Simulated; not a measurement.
# Mn8Er4, a composed functional: a self-consistent calculation at fixed positions

Program: an electronic-structure code (development build), plane waves with its own PAW datasets. The cell is a slab in vacuum. It was generated, and needn't be a real material.

## Input

Lengths are in Å, energies in eV and positions fractional. Keys for the starting density, mixing and convergence are left out.

```yaml
crystal:
  lattice:
    - [5.136994, 0.0, 0.0]
    - [2.327281, 4.863185, 0.0]
    - [0.0, 0.0, 24.43053517]
  atoms:
    - { symbol: Mn, position: [0.864876, 0.132523, 0.55330684] }
    - { symbol: Mn, position: [0.008314, 0.980269, 0.387372] }
    - { symbol: Mn, position: [0.762698, 0.922134, 0.64497377] }
    - { symbol: Mn, position: [0.093919, 0.650487, 0.46661073] }
    - { symbol: Mn, position: [0.291424, 0.948566, 0.65207475] }
    - { symbol: Mn, position: [0.076416, 0.250328, 0.47816917] }
    - { symbol: Mn, position: [0.678761, 0.521031, 0.64571557] }
    - { symbol: Mn, position: [0.576872, 0.197886, 0.46376484] }
    - { symbol: Er, position: [0.213603, 0.359955, 0.58049502] }
    - { symbol: Er, position: [0.594174, 0.729815, 0.40706264] }
    - { symbol: Er, position: [0.320247, 0.368393, 0.34792525] }
    - { symbol: Er, position: [0.623435, 0.667742, 0.52794598] }
kpoints:
  mp_grid: { grid: [4, 4, 1], shift: [0.5, 0.0, 0.0] }
magnetization:
  spin_polarized: false
scf:
  occupations: { method: fermi_dirac }
  lower_state_search: "off"
hamiltonian:
  pseudopotentials: { kind: paw }
  xc: { exchange: { rpw86: 0.51, pbe: 0.49 }, correlation: pbe }
efield:
  axis: 3
  dipole_correction: true
basis:
  ecutwfc: 420
```

## Result

- Free energy: -79759.3623 eV per cell, -6646.6135 eV per atom (its zero depends on the PAW datasets)
- Energy extrapolated to zero smearing: -79758.0315 eV per cell
- Valence electrons: 208
- k-points at the start of the run: 8
- Spin: not polarised

Electrons near each atom are the smooth valence density's integral over a sphere (radii in Å: Mn 1.40, Er 1.40). The spheres may overlap, only waves up to 11 Å⁻¹ are summed, and the values aren't ionic charges.

| Atom | Electrons |
|---|---|
| Mn 1 | 14.52 |
| Mn 2 | 14.27 |
| Mn 3 | 14.31 |
| Mn 4 | 14.63 |
| Mn 5 | 14.34 |
| Mn 6 | 14.80 |
| Mn 7 | 14.33 |
| Mn 8 | 14.46 |
| Er 9 | 20.16 |
| Er 10 | 20.15 |
| Er 11 | 19.96 |
| Er 12 | 20.19 |

Long-wave Fourier components of the smooth valence density, as its integral over the cell times exp(-iG·r), in electrons:

| h k l | d, Å | Re | Im |
|---|---|---|---|
| 0 0 1 | 24.430 | -167 | 7.03 |
| 0 0 2 | 12.215 | 74.7 | -6.01 |
| 0 0 3 | 8.143 | 8.51 | -3.19 |
| 0 0 4 | 6.108 | -37.3 | 12.4 |
| 0 0 5 | 4.886 | 14.6 | -12.6 |
| 0 1 0 | 4.863 | -6.53 | -4.12 |
| 0 1 1 | 4.770 | 2.96 | 12.3 |
| 0 1 -1 | 4.770 | 11.8 | -3.55 |
| 1 0 0 | 4.634 | -7.43 | 2.60 |
| 1 0 1 | 4.553 | -12.4 | -4.01 |
| 1 0 -1 | 4.553 | 17.3 | -6.45 |
| 0 1 2 | 4.518 | -11.4 | -10.2 |
| 0 1 -2 | 4.518 | -7.36 | -0.57 |
| 1 1 0 | 4.448 | -14.7 | -6.73 |

This state isn't known to be the ground state.
